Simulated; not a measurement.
# Mn2Ca6N6F, r2SCAN: a self-consistent calculation at fixed positions

Program: an electronic-structure code (development build), plane waves with its own PAW datasets. The cell is a known structure type with other elements put in, at an estimated volume. It was generated, and needn't be a real material.

## Input

Lengths are in Å, energies in eV and positions fractional. Keys for the starting density, mixing and convergence are left out.

```yaml
crystal:
  lattice:
    - [4.535037, 2.618308, 3.128903]
    - [-4.535037, 2.618308, 3.128903]
    - [0.0, -5.236616, 3.128903]
  atoms:
    - { symbol: Mn, position: [0.3788, 0.3788, 0.3788] }
    - { symbol: Mn, position: [0.6212, 0.6212, 0.6212] }
    - { symbol: Ca, position: [0.20469, 0.3531, 0.89398] }
    - { symbol: Ca, position: [0.89398, 0.20469, 0.3531] }
    - { symbol: Ca, position: [0.3531, 0.89398, 0.20469] }
    - { symbol: Ca, position: [0.79531, 0.6469, 0.10602] }
    - { symbol: Ca, position: [0.10602, 0.79531, 0.6469] }
    - { symbol: Ca, position: [0.6469, 0.10602, 0.79531] }
    - { symbol: "N", position: [0.53504, 0.28034, 0.15707] }
    - { symbol: "N", position: [0.15707, 0.53504, 0.28034] }
    - { symbol: "N", position: [0.28034, 0.15707, 0.53504] }
    - { symbol: "N", position: [0.46496, 0.71966, 0.84293] }
    - { symbol: "N", position: [0.84293, 0.46496, 0.71966] }
    - { symbol: "N", position: [0.71966, 0.84293, 0.46496] }
    - { symbol: F, position: [0.0, 0.0, 0.0] }
kpoints:
  mp_grid: { grid: [3, 3, 3], shift: [0.0, 0.0, 0.0] }
magnetization:
  spin_polarized: false
scf:
  occupations: { method: fermi_dirac }
  lower_state_search: "off"
hamiltonian:
  pseudopotentials: { kind: paw }
  xc: r2scan
basis:
  ecutwfc: 500
```

## Result

- Free energy: -21872.8312 eV per cell, -1458.1887 eV per atom (its zero depends on the PAW datasets)
- Energy extrapolated to zero smearing: -21872.7355 eV per cell
- Valence electrons: 127
- k-points at the start of the run: 6
- Spin: not polarised

Electrons near each atom are the smooth valence density's integral over a sphere (radii in Å: Mn 1.40, Ca 1.40, N 1.02, F 0.96). The spheres may overlap, only waves up to 11 Å⁻¹ are summed, and the values aren't ionic charges.

| Atom | Electrons |
|---|---|
| Mn 1 | 15.80 |
| Mn 2 | 15.80 |
| Ca 3 | 8.53 |
| Ca 4 | 8.53 |
| Ca 5 | 8.53 |
| Ca 6 | 8.53 |
| Ca 7 | 8.53 |
| Ca 8 | 8.53 |
| N 9 | 4.84 |
| N 10 | 4.84 |
| N 11 | 4.84 |
| N 12 | 4.84 |
| N 13 | 4.84 |
| N 14 | 4.84 |
| F 15 | 6.73 |

Long-wave Fourier components of the smooth valence density, as its integral over the cell times exp(-iG·r), in electrons:

| h k l | d, Å | Re | Im |
|---|---|---|---|
| 0 0 1 | 6.024 | -11.1 | 0.00 |
| 0 1 0 | 6.024 | -11.1 | 0.00 |
| 1 0 0 | 6.024 | -11.1 | 0.00 |
| 1 -1 0 | 4.535 | 19.9 | 0.00 |
| 0 1 -1 | 4.535 | 19.9 | 0.00 |
| 1 0 -1 | 4.535 | 19.9 | 0.00 |
| 0 1 1 | 4.029 | -1.63 | 0.00 |
| 1 0 1 | 4.029 | -1.63 | 0.00 |
| 1 1 0 | 4.029 | -1.63 | 0.00 |
| 1 -1 1 | 3.623 | -9.84 | 0.00 |
| 1 -1 -1 | 3.623 | -9.84 | 0.00 |
| 1 1 -1 | 3.623 | -9.84 | 0.00 |
| 1 1 1 | 3.129 | 7.26 | 0.00 |
| 0 0 2 | 3.012 | -6.26 | 0.00 |

This state isn't known to be the ground state.
